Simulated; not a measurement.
# YNaS2, PBE: a self-consistent calculation at fixed positions

Program: an electronic-structure code (development build), plane waves with its own PAW datasets. The cell is strained, with displaced atoms. It was generated, and needn't be a real material.

## Input

Lengths are in Å, energies in eV and positions fractional. Keys for the starting density, mixing and convergence are left out.

```yaml
crystal:
  lattice:
    - [4.17455, -0.045173, -0.040557]
    - [-2.126396, 3.456741, 0.040803]
    - [-2.168132, 1.206933, 6.582869]
  atoms:
    - { symbol: "Y", position: [0.487322, 0.448997, 0.526312] }
    - { symbol: Na, position: [0.985246, 0.999744, 0.978243] }
    - { symbol: S, position: [0.248362, 0.761774, 0.726742] }
    - { symbol: S, position: [0.75297, 0.226309, 0.268068] }
kpoints:
  mp_grid: { grid: [5, 5, 3], shift: [0.0, 0.0, 0.0] }
magnetization:
  spin_polarized: false
scf:
  occupations: { method: fermi_dirac, width: 0.0397 }
  lower_state_search: "off"
hamiltonian:
  pseudopotentials: { kind: paw }
  xc: pbe
basis:
  ecutwfc: 420
```

## Result

- Free energy: -7146.2731 eV per cell, -1786.5683 eV per atom (its zero depends on the PAW datasets)
- Energy extrapolated to zero smearing: -7146.2731 eV per cell
- Valence electrons: 32
- k-points at the start of the run: 38
- Spin: not polarised

Electrons near each atom are the smooth valence density's integral over a sphere (radii in Å: Y 1.40, Na 1.40, S 1.32). The spheres may overlap, only waves up to 11 Å⁻¹ are summed, and the values aren't ionic charges.

| Atom | Electrons |
|---|---|
| Y 1 | 8.83 |
| Na 2 | 8.25 |
| S 3 | 5.47 |
| S 4 | 5.30 |

Long-wave Fourier components of the smooth valence density, as its integral over the cell times exp(-iG·r), in electrons:

| h k l | d, Å | Re | Im |
|---|---|---|---|
| 0 0 1 | 6.554 | -2.08 | 2.47 |
| 1 -1 -1 | 3.557 | 0.93 | 0.17 |
| 1 0 0 | 3.470 | 1.08 | 0.14 |
| 0 1 0 | 3.376 | 2.14 | -1.79 |
| 1 -1 0 | 3.357 | 6.21 | -0.51 |
| 1 0 -1 | 3.335 | 6.22 | 1.25 |
| 0 0 2 | 3.277 | 6.11 | -0.22 |
| 0 1 1 | 3.253 | 6.29 | 1.53 |
| 1 -1 -2 | 2.938 | 16.8 | -1.11 |
| 1 0 1 | 2.854 | 16.1 | 1.10 |
| 0 1 -1 | 2.800 | 15.2 | 1.44 |
| 1 0 -2 | 2.642 | 3.14 | -2.95 |
| 1 -1 1 | 2.626 | 3.13 | 3.13 |
| 0 1 2 | 2.602 | 2.23 | 1.75 |

This state isn't known to be the ground state.
